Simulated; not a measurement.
# Rh3LaB, r2SCAN: a self-consistent calculation at fixed positions

Program: an electronic-structure code (development build), plane waves with its own PAW datasets. The cell is strained, with displaced atoms. It was generated, and needn't be a real material.

## Input

Lengths are in Å, energies in eV and positions fractional. Keys for the starting density, mixing and convergence are left out.

```yaml
crystal:
  lattice:
    - [4.001694, 0.047287, 0.066265]
    - [0.047287, 4.210828, -0.101593]
    - [0.066265, -0.101593, 4.281813]
  atoms:
    - { symbol: Rh, position: [0.000429, 0.508926, 0.49606] }
    - { symbol: Rh, position: [0.499067, 0.988468, 0.496002] }
    - { symbol: Rh, position: [0.504325, 0.500998, 0.995877] }
    - { symbol: La, position: [0.985654, 0.004731, 0.005485] }
    - { symbol: B, position: [0.504958, 0.496802, 0.501357] }
kpoints:
  mp_grid: { grid: [5, 4, 4], shift: [0.5, 0.0, 0.5] }
magnetization:
  spin_polarized: false
scf:
  occupations: { method: gaussian, width: 0.0692 }
  lower_state_search: "off"
hamiltonian:
  pseudopotentials: { kind: paw }
  xc: r2scan
basis:
  ecutwfc: 500
```

## Result

- Free energy: -25670.2456 eV per cell, -5134.0491 eV per atom (its zero depends on the PAW datasets)
- Energy extrapolated to zero smearing: -25670.2408 eV per cell
- Valence electrons: 65
- k-points at the start of the run: 40
- Spin: not polarised

Electrons near each atom are the smooth valence density's integral over a sphere (radii in Å: Rh 1.40, La 1.40, B 1.15). The spheres may overlap, only waves up to 11 Å⁻¹ are summed, and the values aren't ionic charges.

| Atom | Electrons |
|---|---|
| Rh 1 | 16.73 |
| Rh 2 | 16.61 |
| Rh 3 | 16.58 |
| La 4 | 8.48 |
| B 5 | 3.51 |

Long-wave Fourier components of the smooth valence density, as its integral over the cell times exp(-iG·r), in electrons:

| h k l | d, Å | Re | Im |
|---|---|---|---|
| 0 0 1 | 4.276 | -8.97 | -0.53 |
| 0 1 0 | 4.206 | -8.97 | 1.57 |
| 1 0 0 | 3.999 | -8.90 | 0.86 |
| 0 1 -1 | 3.074 | -5.41 | -0.99 |
| 1 0 1 | 2.970 | -5.41 | 0.27 |
| 1 1 0 | 2.934 | -5.37 | -0.35 |
| 0 1 1 | 2.929 | -5.39 | -1.81 |
| 1 0 -1 | 2.874 | -5.43 | 1.07 |
| 1 -1 0 | 2.864 | -5.40 | 0.30 |
| 1 -1 1 | 2.444 | 27.9 | 0.64 |
| 1 1 -1 | 2.430 | 27.7 | -0.53 |
| 1 1 1 | 2.409 | 27.4 | 0.63 |
| 1 -1 -1 | 2.320 | 26.0 | -0.55 |
| 0 0 2 | 2.138 | 24.4 | 0.98 |

This state isn't known to be the ground state.
